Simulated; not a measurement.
# Ba2Sn2Zn2, r2SCAN: a self-consistent calculation at fixed positions

Program: an electronic-structure code (development build), plane waves with its own PAW datasets. The cell is a known structure type with other elements put in, then strained and with its atoms displaced. It was generated, and needn't be a real material.

## Input

Lengths are in Å, energies in eV and positions fractional. Keys for the starting density, mixing and convergence are left out.

```yaml
crystal:
  lattice:
    - [2.340549, 4.07422, 0.057877]
    - [-2.262088, 4.028921, 0.043544]
    - [0.031635, 0.129244, 9.955944]
  atoms:
    - { symbol: Ba, position: [0.041447, 0.00261, 0.98436] }
    - { symbol: Ba, position: [0.00882, 0.047005, 0.510005] }
    - { symbol: Sn, position: [0.318897, 0.364439, 0.269409] }
    - { symbol: Sn, position: [0.738184, 0.614863, 0.744647] }
    - { symbol: Zn, position: [0.364726, 0.318611, 0.726372] }
    - { symbol: Zn, position: [0.744788, 0.593684, 0.259817] }
kpoints:
  mp_grid: { grid: [5, 5, 2], shift: [0.0, 0.5, 0.5] }
magnetization:
  spin_polarized: false
scf:
  occupations: { method: cold, width: 0.0516 }
  lower_state_search: "off"
hamiltonian:
  pseudopotentials: { kind: paw }
  xc: r2scan
basis:
  ecutwfc: 500
```

## Result

- Free energy: -30660.3733 eV per cell, -5110.0622 eV per atom (its zero depends on the PAW datasets)
- Energy extrapolated to zero smearing: -30660.3725 eV per cell
- Valence electrons: 72
- k-points at the start of the run: 25
- Spin: not polarised

Electrons near each atom are the smooth valence density's integral over a sphere (radii in Å: Ba 1.40, Sn 1.40, Zn 1.40). The spheres may overlap, only waves up to 11 Å⁻¹ are summed, and the values aren't ionic charges.

| Atom | Electrons |
|---|---|
| Ba 1 | 7.34 |
| Ba 2 | 7.39 |
| Sn 3 | 12.40 |
| Sn 4 | 12.43 |
| Zn 5 | 11.27 |
| Zn 6 | 11.31 |

Long-wave Fourier components of the smooth valence density, as the integral over the cell of the density times exp(-iG·r), in electrons:

| h k l | d, Å | Re | Im |
|---|---|---|---|
| 0 0 1 | 9.953 | -4.54 | 1.40 |
| 0 0 2 | 4.977 | -29.9 | 0.65 |
| 1 1 0 | 4.050 | -9.47 | -1.46 |
| 1 0 0 | 4.035 | -1.48 | 1.72 |
| 0 1 0 | 3.968 | -16.2 | -5.90 |
| 1 1 1 | 3.785 | 2.08 | -1.33 |
| 1 0 1 | 3.763 | -0.78 | -1.48 |
| 1 1 -1 | 3.719 | 1.28 | -1.22 |
| 1 0 -1 | 3.716 | 3.26 | 2.04 |
| 0 1 1 | 3.696 | 2.31 | 6.61 |
| 0 1 -1 | 3.677 | 2.12 | -0.78 |
| 0 0 3 | 3.318 | 9.39 | 2.08 |
| 1 1 2 | 3.181 | 24.5 | -3.10 |
| 1 0 2 | 3.162 | 16.7 | -3.48 |

This state isn't known to be the ground state.
